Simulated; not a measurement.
# FeNb7O24K8, r2SCAN: a self-consistent calculation at fixed positions

Program: an electronic-structure code (development build), plane waves with its own PAW datasets. The cell is a crystal's, with a point defect. It was generated, and needn't be a real material.

## Input

Lengths are in Å, energies in eV and positions fractional. Keys for the starting density, mixing and convergence are left out.

```yaml
crystal:
  lattice:
    - [8.10269158, 0.0, 0.0]
    - [0.0, 8.10269158, 0.0]
    - [0.0, 0.0, 8.10269158]
  atoms:
    - { symbol: Fe, position: [0.0, 0.0, 0.0], spin: 4.0 }
    - { symbol: Nb, position: [0.0, 0.0, 0.5] }
    - { symbol: Nb, position: [0.0, 0.5, 0.0] }
    - { symbol: Nb, position: [0.0, 0.5, 0.5] }
    - { symbol: Nb, position: [0.5, 0.0, 0.0] }
    - { symbol: Nb, position: [0.5, 0.0, 0.5] }
    - { symbol: Nb, position: [0.5, 0.5, 0.0] }
    - { symbol: Nb, position: [0.5, 0.5, 0.5] }
    - { symbol: O, position: [0.25, 0.0, 0.0] }
    - { symbol: O, position: [0.25, 0.0, 0.5] }
    - { symbol: O, position: [0.25, 0.5, 0.0] }
    - { symbol: O, position: [0.25, 0.5, 0.5] }
    - { symbol: O, position: [0.75, 0.0, 0.0] }
    - { symbol: O, position: [0.75, 0.0, 0.5] }
    - { symbol: O, position: [0.75, 0.5, 0.0] }
    - { symbol: O, position: [0.75, 0.5, 0.5] }
    - { symbol: O, position: [0.0, 0.25, 0.0] }
    - { symbol: O, position: [0.0, 0.25, 0.5] }
    - { symbol: O, position: [0.0, 0.75, 0.0] }
    - { symbol: O, position: [0.0, 0.75, 0.5] }
    - { symbol: O, position: [0.5, 0.25, 0.0] }
    - { symbol: O, position: [0.5, 0.25, 0.5] }
    - { symbol: O, position: [0.5, 0.75, 0.0] }
    - { symbol: O, position: [0.5, 0.75, 0.5] }
    - { symbol: O, position: [0.0, 0.0, 0.25] }
    - { symbol: O, position: [0.0, 0.0, 0.75] }
    - { symbol: O, position: [0.0, 0.5, 0.25] }
    - { symbol: O, position: [0.0, 0.5, 0.75] }
    - { symbol: O, position: [0.5, 0.0, 0.25] }
    - { symbol: O, position: [0.5, 0.0, 0.75] }
    - { symbol: O, position: [0.5, 0.5, 0.25] }
    - { symbol: O, position: [0.5, 0.5, 0.75] }
    - { symbol: K, position: [0.25, 0.25, 0.25] }
    - { symbol: K, position: [0.25, 0.25, 0.75] }
    - { symbol: K, position: [0.25, 0.75, 0.25] }
    - { symbol: K, position: [0.25, 0.75, 0.75] }
    - { symbol: K, position: [0.75, 0.25, 0.25] }
    - { symbol: K, position: [0.75, 0.25, 0.75] }
    - { symbol: K, position: [0.75, 0.75, 0.25] }
    - { symbol: K, position: [0.75, 0.75, 0.75] }
kpoints:
  mp_grid: { grid: [3, 3, 3], shift: [0.5, 0.5, 0.5] }
magnetization:
  spin_polarized: true
scf:
  occupations: { method: fermi_dirac }
hamiltonian:
  pseudopotentials: { kind: paw }
  xc: r2scan
basis:
  ecutwfc: 500
total_charge: -1
```

## Result

- Free energy: -62449.0825 eV per cell, -1561.2271 eV per atom (its zero depends on the PAW datasets)
- Energy extrapolated to zero smearing: -62449.0321 eV per cell
- Valence electrons: 324
- k-points at the start of the run: 4
- Spin: collinear

Electrons near each atom are the smooth valence density's integral over a sphere (radii in Å: Fe 1.40, Nb 1.40, O 0.95, K 1.40). The spheres may overlap, only waves up to 11 Å⁻¹ are summed, and the values aren't ionic charges. The spin moments are the program's own, from other spheres that don't overlap.

| Atom | Electrons | Spin moment, μB |
|---|---|---|
| Fe 1 | 15.64 | 3.53 |
| Nb 2 | 11.69 | 0.01 |
| Nb 3 | 11.69 | 0.01 |
| Nb 4 | 11.68 | 0.00 |
| Nb 5 | 11.69 | 0.01 |
| Nb 6 | 11.68 | 0.00 |
| Nb 7 | 11.68 | 0.00 |
| Nb 8 | 11.67 | 0.00 |
| O 9 | 5.67 | 0.05 |
| O 10 | 5.76 | 0.00 |
| O 11 | 5.76 | 0.00 |
| O 12 | 5.76 | 0.00 |
| O 13 | 5.67 | 0.05 |
| O 14 | 5.76 | 0.00 |
| O 15 | 5.76 | 0.00 |
| O 16 | 5.76 | 0.00 |
| O 17 | 5.67 | 0.05 |
| O 18 | 5.76 | 0.00 |
| O 19 | 5.67 | 0.05 |
| O 20 | 5.76 | 0.00 |
| O 21 | 5.76 | 0.00 |
| O 22 | 5.76 | 0.00 |
| O 23 | 5.76 | 0.00 |
| O 24 | 5.76 | 0.00 |
| O 25 | 5.67 | 0.05 |
| O 26 | 5.67 | 0.05 |
| O 27 | 5.76 | 0.00 |
| O 28 | 5.76 | 0.00 |
| O 29 | 5.76 | 0.00 |
| O 30 | 5.76 | 0.00 |
| O 31 | 5.76 | 0.00 |
| O 32 | 5.76 | 0.00 |
| K 33 | 7.91 | 0.00 |
| K 34 | 7.91 | 0.00 |
| K 35 | 7.91 | 0.00 |
| K 36 | 7.91 | 0.00 |
| K 37 | 7.91 | 0.00 |
| K 38 | 7.91 | 0.00 |
| K 39 | 7.91 | 0.00 |
| K 40 | 7.91 | 0.00 |

Long-wave Fourier components of the smooth valence density, as its integral over the cell times exp(-iG·r), in electrons:

| h k l | d, Å | Re | Im |
|---|---|---|---|
| 0 0 1 | 8.103 | 3.56 | 0.00 |
| 0 1 0 | 8.103 | 3.56 | 0.00 |
| 1 0 0 | 8.103 | 3.56 | 0.00 |
| 0 1 1 | 5.729 | 3.79 | 0.00 |
| 0 1 -1 | 5.729 | 3.79 | 0.00 |
| 1 0 1 | 5.729 | 3.79 | 0.00 |
| 1 0 -1 | 5.729 | 3.79 | 0.00 |
| 1 1 0 | 5.729 | 3.79 | 0.00 |
| 1 -1 0 | 5.729 | 3.79 | 0.00 |
| 1 1 1 | 4.678 | 4.00 | 0.00 |
| 1 1 -1 | 4.678 | 4.00 | 0.00 |
| 1 -1 1 | 4.678 | 4.00 | 0.00 |
| 1 -1 -1 | 4.678 | 4.00 | 0.00 |
| 0 0 2 | 4.051 | 63.3 | 0.00 |

This state isn't known to be the ground state.
